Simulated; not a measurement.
# Sc2Ge2Au2, PBE: a self-consistent calculation at fixed positions

Program: an electronic-structure code (development build), plane waves with its own PAW datasets. The cell is strained, with displaced atoms. It was generated, and needn't be a real material.

## Input

Lengths are in Å, energies in eV and positions fractional. Keys for the starting density, mixing and convergence are left out.

```yaml
crystal:
  lattice:
    - [2.184196, 3.832447, 0.005274]
    - [-2.172587, 3.825744, 0.010942]
    - [-0.009007, 0.014877, 6.929248]
  atoms:
    - { symbol: Sc, position: [0.998526, 0.012909, 0.975305] }
    - { symbol: Sc, position: [0.949863, 0.990355, 0.497343] }
    - { symbol: Ge, position: [0.253628, 0.298948, 0.304068] }
    - { symbol: Ge, position: [0.656716, 0.692445, 0.805542] }
    - { symbol: Au, position: [0.407219, 0.358025, 0.689683] }
    - { symbol: Au, position: [0.689363, 0.689784, 0.229828] }
kpoints:
  mp_grid: { grid: [5, 5, 3], shift: [0.5, 0.0, 0.5] }
magnetization:
  spin_polarized: false
scf:
  occupations: { method: fermi_dirac }
  lower_state_search: "off"
hamiltonian:
  pseudopotentials: { kind: paw }
  xc: pbe
basis:
  ecutwfc: 420
```

## Result

- Free energy: -39162.8805 eV per cell, -6527.1468 eV per atom (its zero depends on the PAW datasets)
- Energy extrapolated to zero smearing: -39162.8582 eV per cell
- Valence electrons: 88
- k-points at the start of the run: 38
- Spin: not polarised

Electrons near each atom are the smooth valence density's integral over a sphere (radii in Å: Sc 1.40, Ge 1.40, Au 1.40). The spheres may overlap, only waves up to 11 Å⁻¹ are summed, and the values aren't ionic charges.

| Atom | Electrons |
|---|---|
| Sc 1 | 9.47 |
| Sc 2 | 9.64 |
| Ge 3 | 13.40 |
| Ge 4 | 13.17 |
| Au 5 | 18.11 |
| Au 6 | 18.12 |

Long-wave Fourier components of the smooth valence density, as the integral over the cell of the density times exp(-iG·r), in electrons:

| h k l | d, Å | Re | Im |
|---|---|---|---|
| 0 0 1 | 6.929 | -4.21 | 0.19 |
| 1 1 0 | 3.829 | -11.0 | 1.21 |
| 1 0 0 | 3.792 | -8.44 | 5.87 |
| 0 1 0 | 3.782 | -6.07 | 1.76 |
| 0 0 2 | 3.465 | -24.6 | 3.46 |
| 1 1 1 | 3.357 | -9.59 | 2.01 |
| 1 1 -1 | 3.345 | 9.34 | -27.6 |
| 1 0 -1 | 3.327 | 1.17 | 17.7 |
| 1 0 1 | 3.326 | 2.27 | -0.98 |
| 0 1 1 | 3.326 | 4.86 | 8.46 |
| 0 1 -1 | 3.313 | -0.74 | 13.0 |
| 1 1 2 | 2.575 | 35.0 | -1.29 |
| 1 1 -2 | 2.564 | 18.8 | 9.87 |
| 0 1 2 | 2.560 | 20.1 | 0.20 |

This state isn't known to be the ground state.
